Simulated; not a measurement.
# Pb, revPBE with spin-orbit coupling: a self-consistent calculation at fixed positions

Program: an electronic-structure code (development build), plane waves with its own PAW datasets. The cell is a known structure type with other elements put in, at an estimated volume. It was generated, and needn't be a real material.

## Input

Lengths are in Å, energies in eV and positions fractional. Keys for the starting density, mixing and convergence are left out.

```yaml
crystal:
  lattice:
    - [0.0, 2.569799, 2.569799]
    - [2.569799, 0.0, 2.569799]
    - [2.569799, 2.569799, 0.0]
  atoms:
    - { symbol: Pb, position: [0.0, 0.0, 0.0] }
kpoints:
  mp_grid: { grid: [6, 6, 6], shift: [0.0, 0.0, 0.0] }
magnetization:
  noncollinear: true
  spin_orbit: true
scf:
  occupations: { method: fermi_dirac }
hamiltonian:
  pseudopotentials: { kind: paw_fr }
  xc: revpbe
basis:
  ecutwfc: 420
```

## Result

- Free energy: -11955.8810 eV per cell, -11955.8810 eV per atom (its zero depends on the PAW datasets)
- Energy extrapolated to zero smearing: -11955.8632 eV per cell
- Valence electrons: 14
- k-points at the start of the run: 16
- Spin: spinor wavefunctions, with every site's spin moment under 0.01 μB

Electrons near each atom are the smooth valence density's integral over a sphere (radii in Å: Pb 1.40). The spheres may overlap, only waves up to 11 Å⁻¹ are summed, and the values aren't ionic charges.

| Atom | Electrons |
|---|---|
| Pb 1 | 11.96 |

Long-wave Fourier components of the smooth valence density, as its integral over the cell times exp(-iG·r), in electrons:

| h k l | d, Å | Re | Im |
|---|---|---|---|
| 0 0 1 | 2.967 | 7.38 | 0.00 |
| 0 1 0 | 2.967 | 7.38 | 0.00 |
| 1 0 0 | 2.967 | 7.38 | 0.00 |
| 1 1 1 | 2.967 | 7.38 | 0.00 |
| 0 1 1 | 2.570 | 6.24 | 0.00 |
| 1 0 1 | 2.570 | 6.24 | 0.00 |
| 1 1 0 | 2.570 | 6.24 | 0.00 |
| 0 1 -1 | 1.817 | 3.56 | 0.00 |
| 1 0 -1 | 1.817 | 3.56 | 0.00 |
| 1 1 2 | 1.817 | 3.56 | 0.00 |
| 1 2 1 | 1.817 | 3.56 | 0.00 |
| 1 -1 0 | 1.817 | 3.56 | 0.00 |
| 2 1 1 | 1.817 | 3.56 | 0.00 |
| 0 1 2 | 1.550 | 2.45 | 0.00 |

This state isn't known to be the ground state.
